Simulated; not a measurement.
# K4Sn4Sb4, r2SCAN: a self-consistent calculation at fixed positions

Program: an electronic-structure code (development build), plane waves with its own PAW datasets. The cell is a slab in vacuum. It was generated, and needn't be a real material.

## Input

Lengths are in Å, energies in eV and positions fractional. Keys for the starting density, mixing and convergence are left out.

```yaml
crystal:
  lattice:
    - [4.368395, 0.0, 0.0]
    - [-0.138958, -13.147519, 0.0]
    - [0.0, 0.0, 23.74086937]
  atoms:
    - { symbol: K, position: [0.343198, 0.67906, 0.36075243] }
    - { symbol: K, position: [0.874951, 0.695993, 0.51214265] }
    - { symbol: K, position: [0.979055, 0.167801, 0.41441455] }
    - { symbol: K, position: [0.441629, 0.22888, 0.57634458] }
    - { symbol: Sn, position: [0.432041, 0.020483, 0.46739144] }
    - { symbol: Sn, position: [0.846155, 0.043914, 0.62634968] }
    - { symbol: Sn, position: [0.473438, 0.47086, 0.49413685] }
    - { symbol: Sn, position: [0.931824, 0.496858, 0.64196762] }
    - { symbol: Sb, position: [0.395598, 0.402284, 0.35803238] }
    - { symbol: Sb, position: [0.909964, 0.407621, 0.52463908] }
    - { symbol: Sb, position: [0.958482, 0.899574, 0.41355876] }
    - { symbol: Sb, position: [0.35341, 0.889998, 0.55734968] }
kpoints:
  mp_grid: { grid: [4, 2, 1], shift: [0.5, 0.0, 0.0] }
magnetization:
  spin_polarized: false
scf:
  occupations: { method: methfessel_paxton, width: 0.1243 }
  lower_state_search: "off"
hamiltonian:
  pseudopotentials: { kind: paw }
  xc: r2scan
efield:
  axis: 3
  dipole_correction: true
basis:
  ecutwfc: 500
```

## Result

- Free energy: -56315.8427 eV per cell, -4692.9869 eV per atom (its zero depends on the PAW datasets)
- Energy extrapolated to zero smearing: -56315.8438 eV per cell
- Valence electrons: 152
- k-points at the start of the run: 4
- Spin: not polarised

Electrons near each atom are the smooth valence density's integral over a sphere (radii in Å: K 1.40, Sn 1.40, Sb 1.40). The spheres may overlap, only waves up to 11 Å⁻¹ are summed, and the values aren't ionic charges.

| Atom | Electrons |
|---|---|
| K 1 | 7.80 |
| K 2 | 7.83 |
| K 3 | 7.85 |
| K 4 | 7.85 |
| Sn 5 | 12.26 |
| Sn 6 | 11.99 |
| Sn 7 | 12.61 |
| Sn 8 | 11.99 |
| Sb 9 | 12.88 |
| Sb 10 | 13.53 |
| Sb 11 | 13.05 |
| Sb 12 | 12.99 |

Long-wave Fourier components of the smooth valence density, as its integral over the cell times exp(-iG·r), in electrons:

| h k l | d, Å | Re | Im |
|---|---|---|---|
| 0 0 1 | 23.741 | -126 | -0.96 |
| 0 1 0 | 13.148 | -2.69 | -6.88 |
| 0 0 2 | 11.870 | 66.7 | 0.45 |
| 0 1 1 | 11.502 | 2.42 | 7.62 |
| 0 1 -1 | 11.502 | -4.44 | 2.15 |
| 0 1 2 | 8.811 | 1.72 | -1.14 |
| 0 1 -2 | 8.811 | 12.0 | 0.32 |
| 0 0 3 | 7.914 | -9.59 | 1.75 |
| 0 1 3 | 6.780 | -0.66 | -9.97 |
| 0 1 -3 | 6.780 | -8.99 | 3.22 |
| 0 2 0 | 6.574 | 40.4 | 26.6 |
| 0 2 1 | 6.335 | -25.7 | -12.1 |
| 0 2 -1 | 6.335 | -39.7 | -35.6 |
| 0 0 4 | 5.935 | -16.3 | -4.61 |

This state isn't known to be the ground state.
